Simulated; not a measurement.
# V2Br8, a composed functional: a self-consistent calculation at fixed positions

Program: an electronic-structure code (development build), plane waves with its own PAW datasets. The cell is a known structure type with other elements put in, then strained and with its atoms displaced. It was generated, and needn't be a real material.

## Input

Lengths are in Å, energies in eV and positions fractional. Keys for the starting density, mixing and convergence are left out.

```yaml
crystal:
  lattice:
    - [0.003146, 7.069426, 0.072202]
    - [4.181279, -3.48588, 4.683866]
    - [4.517151, 3.489652, -4.654166]
  atoms:
    - { symbol: V, position: [0.235036, 0.012331, 0.009581] }
    - { symbol: V, position: [0.773986, 0.999412, 0.008258] }
    - { symbol: Br, position: [0.206044, 0.258298, 0.820522] }
    - { symbol: Br, position: [0.774608, 0.744965, 0.190492] }
    - { symbol: Br, position: [0.299831, 0.761651, 0.697114] }
    - { symbol: Br, position: [0.24804, 0.261057, 0.315643] }
    - { symbol: Br, position: [0.702409, 0.259503, 0.297401] }
    - { symbol: Br, position: [0.758604, 0.749422, 0.686056] }
    - { symbol: Br, position: [0.706727, 0.224632, 0.838091] }
    - { symbol: Br, position: [0.309077, 0.781289, 0.163436] }
kpoints:
  mp_grid: { grid: [2, 2, 2], shift: [0, 0, 0] }
magnetization:
  spin_polarized: false
scf:
  occupations: { method: fermi_dirac }
hamiltonian:
  pseudopotentials: { kind: paw }
  xc:
    exchange: pbe
    correlation: pbe
    exx: [{ coeff: 0.394, omega: 0.965 }, { coeff: 0.079 }]
basis:
  ecutwfc: 420
```

## Result

The hybrid ran on the mesh above. Its free energy and density were then corrected to a 3×3×3 mesh, by adding the change that a PBE run showed between the two meshes.

- Free energy: -28112.1965 eV per cell, -2811.2196 eV per atom (its zero depends on the PAW datasets)
- Valence electrons: 82
- k-points at the start of the run: 8
- Spin: not polarised

Electrons near each atom are the smooth valence density's integral over a sphere (radii in Å: V 1.40, Br 1.40). The spheres may overlap, only waves up to 11 Å⁻¹ are summed, and the values aren't ionic charges.

| Atom | Electrons |
|---|---|
| V 1 | 11.77 |
| V 2 | 11.83 |
| Br 3 | 6.01 |
| Br 4 | 6.00 |
| Br 5 | 6.01 |
| Br 6 | 6.02 |
| Br 7 | 6.03 |
| Br 8 | 6.00 |
| Br 9 | 6.04 |
| Br 10 | 6.04 |

Long-wave Fourier components of the smooth valence density, as its integral over the cell times exp(-iG·r), in electrons:

| h k l | d, Å | Re | Im |
|---|---|---|---|
| 0 0 1 | 6.490 | 25.2 | -1.44 |
| 0 1 0 | 6.286 | 23.9 | -0.82 |
| 1 0 0 | 5.707 | -1.33 | 0.26 |
| 1 -1 1 | 5.598 | -2.54 | 0.03 |
| 1 0 1 | 5.489 | 3.23 | 0.98 |
| 1 -1 0 | 5.480 | 3.60 | 0.61 |
| 0 1 -1 | 4.705 | 22.6 | -0.76 |
| 0 1 1 | 4.347 | 19.2 | -1.71 |
| 1 0 -1 | 3.635 | 1.76 | -0.69 |
| 1 -1 2 | 3.580 | 2.27 | 0.16 |
| 1 1 0 | 3.564 | 0.31 | -1.03 |
| 2 -1 1 | 3.534 | -16.6 | 1.03 |
| 1 -2 1 | 3.508 | 2.13 | -1.22 |
| 1 -1 -1 | 3.489 | 3.57 | 0.89 |

This state isn't known to be the ground state.
